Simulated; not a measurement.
# GeCu, PBE: a self-consistent calculation at fixed positions

Program: an electronic-structure code (development build), plane waves with its own PAW datasets. The cell is a known structure type with other elements put in, then strained and with its atoms displaced. It was generated, and needn't be a real material.

## Input

Lengths are in Å, energies in eV and positions fractional. Keys for the starting density, mixing and convergence are left out.

```yaml
crystal:
  lattice:
    - [3.142139, -0.001149, -0.053497]
    - [-0.001149, 3.123848, 0.013185]
    - [-0.053497, 0.013185, 3.193859]
  atoms:
    - { symbol: Ge, position: [0.501763, 0.481152, 0.490517] }
    - { symbol: Cu, position: [0.972523, 0.003224, 0.006023] }
kpoints:
  mp_grid: { grid: [6, 6, 6], shift: [0.5, 0.5, 0.5] }
magnetization:
  spin_polarized: false
scf:
  occupations: { method: fermi_dirac }
  lower_state_search: "off"
hamiltonian:
  pseudopotentials: { kind: paw }
  xc: pbe
basis:
  ecutwfc: 420
```

## Result

- Free energy: -10919.6645 eV per cell, -5459.8323 eV per atom (its zero depends on the PAW datasets)
- Energy extrapolated to zero smearing: -10919.6398 eV per cell
- Valence electrons: 33
- k-points at the start of the run: 108
- Spin: not polarised

Electrons near each atom are the smooth valence density's integral over a sphere (radii in Å: Ge 1.40, Cu 1.40). The spheres may overlap, only waves up to 11 Å⁻¹ are summed, and the values aren't ionic charges.

| Atom | Electrons |
|---|---|
| Ge 1 | 12.86 |
| Cu 2 | 18.49 |

Long-wave Fourier components of the smooth valence density, as its integral over the cell times exp(-iG·r), in electrons:

| h k l | d, Å | Re | Im |
|---|---|---|---|
| 0 0 1 | 3.192 | 4.98 | -1.16 |
| 1 0 0 | 3.141 | 4.74 | 2.67 |
| 0 1 0 | 3.124 | 5.01 | -1.47 |
| 1 0 -1 | 2.278 | 20.2 | 2.06 |
| 0 1 1 | 2.242 | 20.2 | 0.68 |
| 0 1 -1 | 2.224 | 20.2 | 0.68 |
| 1 -1 0 | 2.215 | 19.8 | 1.35 |
| 1 1 0 | 2.214 | 19.9 | 2.71 |
| 1 0 1 | 2.202 | 19.9 | 2.02 |
| 1 -1 -1 | 1.846 | 3.65 | 3.71 |
| 1 1 -1 | 1.835 | 3.61 | 1.67 |
| 1 1 1 | 1.804 | 3.77 | 0.08 |
| 1 -1 1 | 1.795 | 3.62 | 2.07 |
| 0 0 2 | 1.596 | 15.2 | 0.01 |

This state isn't known to be the ground state.
